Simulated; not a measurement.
# MnBi2Te4, PBE: a self-consistent calculation at fixed positions

Program: an electronic-structure code (development build), plane waves with its own PAW datasets. The cell matches entry 7210230 of the Crystallography Open Database, at 1.011 times its volume per atom.

## Input

Lengths are in Å, energies in eV and positions fractional. Keys for the starting density, mixing and convergence are left out.

```yaml
crystal:
  lattice:
    - [2.175037, 3.76727, 0.0]
    - [-2.175037, 3.76727, 0.0]
    - [0.0, -2.511513, 13.688293]
  atoms:
    - { symbol: Mn, position: [0.0, 0.0, 0.0] }
    - { symbol: Bi, position: [0.4249, 0.4249, 0.2747] }
    - { symbol: Bi, position: [0.5751, 0.5751, 0.7253] }
    - { symbol: Te, position: [0.1333, 0.1333, 0.3999] }
    - { symbol: Te, position: [0.8667, 0.8667, 0.6001] }
    - { symbol: Te, position: [0.2944, 0.2944, 0.8832] }
    - { symbol: Te, position: [0.7056, 0.7056, 0.1168] }
kpoints:
  mp_grid: { grid: [5, 5, 2], shift: [0.0, 0.0, 0.5] }
magnetization:
  spin_polarized: false
scf:
  occupations: { method: fermi_dirac }
  lower_state_search: "off"
hamiltonian:
  pseudopotentials: { kind: paw }
  xc: pbe
basis:
  ecutwfc: 420
```

## Result

- Free energy: -56610.5991 eV per cell, -8087.2284 eV per atom (its zero depends on the PAW datasets)
- Energy extrapolated to zero smearing: -56610.4220 eV per cell
- Valence electrons: 109
- k-points at the start of the run: 15
- Spin: not polarised

Electrons near each atom are the smooth valence density's integral over a sphere (radii in Å: Mn 1.40, Bi 1.40, Te 1.40). The spheres may overlap, only waves up to 11 Å⁻¹ are summed, and the values aren't ionic charges.

| Atom | Electrons |
|---|---|
| Mn 1 | 13.94 |
| Bi 2 | 12.69 |
| Bi 3 | 12.69 |
| Te 4 | 14.05 |
| Te 5 | 14.05 |
| Te 6 | 14.03 |
| Te 7 | 14.03 |

Long-wave Fourier components of the smooth valence density, as its integral over the cell times exp(-iG·r), in electrons:

| h k l | d, Å | Re | Im |
|---|---|---|---|
| 0 0 1 | 13.688 | 8.21 | 0.00 |
| 0 0 2 | 6.844 | 0.93 | 0.00 |
| 0 0 3 | 4.563 | 15.4 | 0.00 |
| 0 1 0 | 3.752 | 3.32 | 0.00 |
| 1 0 0 | 3.752 | 3.32 | 0.00 |
| 1 1 -1 | 3.752 | 3.32 | 0.00 |
| 0 1 -1 | 3.705 | 1.78 | 0.00 |
| 1 0 -1 | 3.705 | 1.78 | 0.00 |
| 1 1 0 | 3.705 | 1.78 | 0.00 |
| 0 1 1 | 3.537 | -5.88 | 0.00 |
| 1 0 1 | 3.537 | -5.88 | 0.00 |
| 1 1 -2 | 3.537 | -5.88 | 0.00 |
| 0 1 -2 | 3.424 | -7.21 | 0.00 |
| 1 0 -2 | 3.424 | -7.21 | 0.00 |

This state isn't known to be the ground state.
